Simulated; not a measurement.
# Rh7Ge4Sm3, PBE: a self-consistent calculation at fixed positions

Program: an electronic-structure code (development build), plane waves with its own PAW datasets. The cell is disordered. It was generated, and needn't be a real material.

## Input

Lengths are in Å, energies in eV and positions fractional. Keys for the starting density, mixing and convergence are left out.

```yaml
crystal:
  lattice:
    - [7.252596, 0.43607, -0.804916]
    - [-0.159511, 7.183045, -0.120758]
    - [-0.236224, -0.740179, 4.957229]
  atoms:
    - { symbol: Rh, position: [0.388245, 0.47369, 0.662877] }
    - { symbol: Rh, position: [0.735581, 0.996095, 0.670823] }
    - { symbol: Ge, position: [0.061212, 0.988576, 0.800006] }
    - { symbol: Ge, position: [0.307035, 0.977861, 0.133509] }
    - { symbol: Rh, position: [0.328065, 0.814832, 0.669785] }
    - { symbol: Rh, position: [0.994683, 0.3027, 0.022541] }
    - { symbol: Sm, position: [0.963366, 0.865686, 0.249015] }
    - { symbol: Sm, position: [0.631383, 0.16542, 0.184688] }
    - { symbol: Rh, position: [0.412339, 0.128548, 0.598412] }
    - { symbol: Sm, position: [0.012386, 0.602309, 0.705933] }
    - { symbol: Ge, position: [0.714212, 0.379615, 0.703266] }
    - { symbol: Ge, position: [0.629566, 0.67704, 0.606048] }
    - { symbol: Rh, position: [0.074682, 0.22481, 0.509086] }
    - { symbol: Rh, position: [0.751922, 0.536319, 0.199073] }
kpoints:
  mp_grid: { grid: [3, 3, 4], shift: [0.0, 0.0, 0.5] }
magnetization:
  spin_polarized: false
scf:
  occupations: { method: fermi_dirac }
  lower_state_search: "off"
hamiltonian:
  pseudopotentials: { kind: paw }
  xc: pbe
basis:
  ecutwfc: 420
```

## Result

- Free energy: -86720.3468 eV per cell, -6194.3105 eV per atom (its zero depends on the PAW datasets)
- Energy extrapolated to zero smearing: -86719.2738 eV per cell
- Valence electrons: 223
- k-points at the start of the run: 18
- Spin: not polarised

Electrons near each atom are the smooth valence density's integral over a sphere (radii in Å: Rh 1.40, Ge 1.40, Sm 1.40). The spheres may overlap, only waves up to 11 Å⁻¹ are summed, and the values aren't ionic charges.

| Atom | Electrons |
|---|---|
| Rh 1 | 16.40 |
| Rh 2 | 16.53 |
| Ge 3 | 13.89 |
| Ge 4 | 13.30 |
| Rh 5 | 16.60 |
| Rh 6 | 16.40 |
| Sm 7 | 14.01 |
| Sm 8 | 13.92 |
| Rh 9 | 16.60 |
| Sm 10 | 14.03 |
| Ge 11 | 13.46 |
| Ge 12 | 13.51 |
| Rh 13 | 16.43 |
| Rh 14 | 16.41 |

Long-wave Fourier components of the smooth valence density, as its integral over the cell times exp(-iG·r), in electrons:

| h k l | d, Å | Re | Im |
|---|---|---|---|
| 1 0 0 | 7.210 | 9.62 | 10.1 |
| 0 1 0 | 7.089 | 15.1 | -13.4 |
| 1 1 0 | 5.088 | 5.58 | -25.9 |
| 1 -1 0 | 5.022 | -1.56 | -19.3 |
| 0 0 1 | 4.887 | -27.7 | 39.9 |
| 1 0 -1 | 4.384 | 6.22 | 16.4 |
| 0 1 -1 | 4.360 | 9.47 | 0.98 |
| 1 1 -1 | 4.008 | 13.6 | -20.3 |
| 1 0 1 | 3.774 | 33.1 | -4.94 |
| 0 1 1 | 3.755 | -4.59 | -11.1 |
| 2 0 0 | 3.605 | 3.79 | -0.42 |
| 0 2 0 | 3.545 | 16.2 | -2.26 |
| 1 -1 1 | 3.504 | -34.1 | -7.58 |
| 1 -1 -1 | 3.501 | 2.27 | -10.1 |

This state isn't known to be the ground state.
